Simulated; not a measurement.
# W2O4, LDA: a self-consistent calculation at fixed positions

Program: an electronic-structure code (development build), plane waves with its own PAW datasets. The cell is disordered. It was generated, and needn't be a real material.

## Input

Lengths are in Å, energies in eV and positions fractional. Keys for the starting density, mixing and convergence are left out.

```yaml
crystal:
  lattice:
    - [3.502653, -0.045555, 0.852701]
    - [-0.699188, 4.478627, 0.976996]
    - [-0.019102, -0.63799, 4.62829]
  atoms:
    - { symbol: W, position: [0.840531, 0.9201, 0.843698] }
    - { symbol: W, position: [0.466482, 0.422812, 0.58289] }
    - { symbol: O, position: [0.998824, 0.213226, 0.30232] }
    - { symbol: O, position: [0.457812, 0.899069, 0.342096] }
    - { symbol: O, position: [0.484754, 0.268846, 0.10201] }
    - { symbol: O, position: [0.039675, 0.656028, 0.232753] }
kpoints:
  mp_grid: { grid: [5, 4, 4], shift: [0.0, 0.5, 0.0] }
magnetization:
  spin_polarized: false
scf:
  occupations: { method: gaussian, width: 0.0252 }
  lower_state_search: "off"
hamiltonian:
  pseudopotentials: { kind: paw }
  xc: lda
basis:
  ecutwfc: 420
```

## Result

- Free energy: -22463.6941 eV per cell, -3743.9490 eV per atom (its zero depends on the PAW datasets)
- Energy extrapolated to zero smearing: -22463.6935 eV per cell
- Valence electrons: 52
- k-points at the start of the run: 40
- Spin: not polarised

Electrons near each atom are the smooth valence density's integral over a sphere (radii in Å: W 1.40, O 0.95). The spheres may overlap, only waves up to 11 Å⁻¹ are summed, and the values aren't ionic charges.

| Atom | Electrons |
|---|---|
| W 1 | 11.80 |
| W 2 | 11.84 |
| O 3 | 5.37 |
| O 4 | 5.36 |
| O 5 | 5.40 |
| O 6 | 5.35 |

Long-wave Fourier components of the smooth valence density, as its integral over the cell times exp(-iG·r), in electrons:

| h k l | d, Å | Re | Im |
|---|---|---|---|
| 0 1 0 | 4.583 | 1.77 | -2.63 |
| 0 0 1 | 4.519 | -2.93 | -4.02 |
| 1 0 0 | 3.477 | -3.59 | 2.56 |
| 0 1 1 | 3.404 | 4.86 | 3.24 |
| 1 0 1 | 3.150 | -0.26 | 2.42 |
| 0 1 -1 | 3.059 | 8.18 | 0.81 |
| 1 -1 0 | 2.963 | 7.70 | 0.16 |
| 1 -1 1 | 2.651 | -1.83 | 9.91 |
| 1 1 0 | 2.610 | 2.30 | 10.4 |
| 1 1 1 | 2.543 | -9.31 | 11.1 |
| 1 0 -1 | 2.480 | 9.93 | 5.96 |
| 1 -1 -1 | 2.334 | 1.48 | -12.6 |
| 0 2 0 | 2.292 | -1.27 | 7.48 |
| 0 0 2 | 2.259 | -5.84 | 1.49 |

This state isn't known to be the ground state.
